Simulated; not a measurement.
# Ge2Au2Na4O8, r2SCAN: a self-consistent calculation at fixed positions

Program: an electronic-structure code (development build), plane waves with its own PAW datasets. The cell is a known structure type with other elements put in, at an estimated volume. It was generated, and needn't be a real material.

## Input

Lengths are in Å, energies in eV and positions fractional. Keys for the starting density, mixing and convergence are left out.

```yaml
crystal:
  lattice:
    - [7.349053, 0.0, 0.0]
    - [0.0, 5.73449, 0.0]
    - [0.006308, 0.0, 5.473547]
  atoms:
    - { symbol: Ge, position: [0.2471, 0.68457, 0.0045] }
    - { symbol: Ge, position: [0.7471, 0.31543, 0.5045] }
    - { symbol: Au, position: [0.0, 0.18611, 0.0] }
    - { symbol: Au, position: [0.5, 0.81389, 0.5] }
    - { symbol: Na, position: [0.2504, 0.3202, 0.4891] }
    - { symbol: Na, position: [0.7504, 0.6798, 0.9891] }
    - { symbol: Na, position: [0.9953, 0.8197, 0.4915] }
    - { symbol: Na, position: [0.4953, 0.1803, 0.9915] }
    - { symbol: O, position: [0.222, 0.3841, 0.9235] }
    - { symbol: O, position: [0.722, 0.6159, 0.4235] }
    - { symbol: O, position: [0.2741, 0.7067, 0.33] }
    - { symbol: O, position: [0.7741, 0.2933, 0.83] }
    - { symbol: O, position: [0.0473, 0.8465, 0.9205] }
    - { symbol: O, position: [0.5473, 0.1535, 0.4205] }
    - { symbol: O, position: [0.4515, 0.7933, 0.8629] }
    - { symbol: O, position: [0.9515, 0.2067, 0.3629] }
kpoints:
  mp_grid: { grid: [3, 3, 4], shift: [0.5, 0.5, 0.0] }
magnetization:
  spin_polarized: false
scf:
  occupations: { method: fermi_dirac, width: 0.0832 }
  lower_state_search: "off"
hamiltonian:
  pseudopotentials: { kind: paw }
  xc: r2scan
basis:
  ecutwfc: 500
```

## Result

- Free energy: -45432.4323 eV per cell, -2839.5270 eV per atom (its zero depends on the PAW datasets)
- Energy extrapolated to zero smearing: -45432.2770 eV per cell
- Valence electrons: 150
- k-points at the start of the run: 14
- Spin: not polarised

Electrons near each atom are the smooth valence density's integral over a sphere (radii in Å: Ge 1.40, Au 1.40, Na 1.40, O 0.95). The spheres may overlap, only waves up to 11 Å⁻¹ are summed, and the values aren't ionic charges.

| Atom | Electrons |
|---|---|
| Ge 1 | 14.54 |
| Ge 2 | 14.54 |
| Au 3 | 18.21 |
| Au 4 | 18.21 |
| Na 5 | 8.31 |
| Na 6 | 8.31 |
| Na 7 | 8.35 |
| Na 8 | 8.35 |
| O 9 | 5.75 |
| O 10 | 5.75 |
| O 11 | 5.76 |
| O 12 | 5.76 |
| O 13 | 5.74 |
| O 14 | 5.74 |
| O 15 | 5.74 |
| O 16 | 5.74 |

Long-wave Fourier components of the smooth valence density, as its integral over the cell times exp(-iG·r), in electrons:

| h k l | d, Å | Re | Im |
|---|---|---|---|
| 0 1 0 | 5.734 | 1.00 | 0.00 |
| 1 1 0 | 4.521 | 15.5 | -17.8 |
| 1 -1 0 | 4.521 | -15.5 | 17.8 |
| 1 0 1 | 4.392 | 17.7 | -18.3 |
| 1 0 -1 | 4.387 | 21.9 | -15.5 |
| 0 1 1 | 3.959 | 0.70 | -3.20 |
| 0 1 -1 | 3.959 | -0.70 | -3.20 |
| 2 0 0 | 3.675 | 3.79 | -0.21 |
| 1 1 1 | 3.487 | 6.79 | 4.54 |
| 1 -1 1 | 3.487 | 6.79 | 4.54 |
| 1 1 -1 | 3.485 | 4.75 | 5.75 |
| 1 -1 -1 | 3.485 | 4.75 | 5.75 |
| 2 1 0 | 3.094 | 43.9 | 0.65 |
| 2 -1 0 | 3.094 | 43.9 | 0.65 |

This state isn't known to be the ground state.
